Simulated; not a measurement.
# Ta2V4, a composed functional: a self-consistent calculation at fixed positions

Program: an electronic-structure code (development build), plane waves with its own PAW datasets. The cell is a crystal's, with a point defect. It was generated, and needn't be a real material.

## Input

Lengths are in Å, energies in eV and positions fractional. Keys for the starting density, mixing and convergence are left out.

```yaml
crystal:
  lattice:
    - [-0.082132, 3.585808, 3.603085]
    - [3.674158, -0.1549, 3.675853]
    - [3.515216, 3.499633, 0.004043]
  atoms:
    - { symbol: Ta, position: [0.032537, 0.006384, 0.026777] }
    - { symbol: V, position: [0.247138, 0.282508, 0.237059] }
    - { symbol: V, position: [0.617868, 0.64996, 0.612339] }
    - { symbol: Ta, position: [0.145149, 0.601171, 0.592279] }
    - { symbol: V, position: [0.633181, 0.621091, 0.119704] }
    - { symbol: V, position: [0.670546, 0.108069, 0.611] }
kpoints:
  mp_grid: { grid: [4, 4, 5], shift: [0.0, 0.0, 0.5] }
magnetization:
  spin_polarized: false
scf:
  occupations: { method: fermi_dirac }
  lower_state_search: "off"
hamiltonian:
  pseudopotentials: { kind: paw }
  xc: { exchange: { slater: 0.73, rpbe: 0.27 }, correlation: pbesol }
basis:
  ecutwfc: 420
```

## Result

- Free energy: -30858.2467 eV per cell, -5143.0411 eV per atom (its zero depends on the PAW datasets)
- Energy extrapolated to zero smearing: -30858.1231 eV per cell
- Valence electrons: 78
- k-points at the start of the run: 42
- Spin: not polarised

Electrons near each atom are the smooth valence density's integral over a sphere (radii in Å: Ta 1.40, V 1.40). The spheres may overlap, only waves up to 11 Å⁻¹ are summed, and the values aren't ionic charges.

| Atom | Electrons |
|---|---|
| Ta 1 | 11.13 |
| V 2 | 12.01 |
| V 3 | 12.56 |
| Ta 4 | 11.69 |
| V 5 | 12.63 |
| V 6 | 12.47 |

Long-wave Fourier components of the smooth valence density, as its integral over the cell times exp(-iG·r), in electrons:

| h k l | d, Å | Re | Im |
|---|---|---|---|
| 0 1 0 | 4.341 | -5.88 | 4.03 |
| 1 0 0 | 4.227 | -4.74 | 4.27 |
| 1 1 1 | 4.101 | -3.01 | -7.85 |
| 0 0 1 | 4.095 | -5.96 | -0.55 |
| 1 1 0 | 3.636 | -1.33 | -1.70 |
| 0 1 1 | 3.629 | -1.87 | 1.24 |
| 1 0 1 | 3.614 | -3.12 | -5.04 |
| 1 -1 0 | 2.650 | 15.4 | 6.09 |
| 1 2 1 | 2.595 | 9.67 | -1.09 |
| 0 1 -1 | 2.587 | 10.2 | -3.49 |
| 1 0 -1 | 2.543 | 14.2 | -1.22 |
| 2 1 1 | 2.541 | 12.9 | -7.23 |
| 1 1 2 | 2.480 | 8.71 | -1.39 |
| 0 2 1 | 2.245 | 11.6 | 13.2 |

This state isn't known to be the ground state.
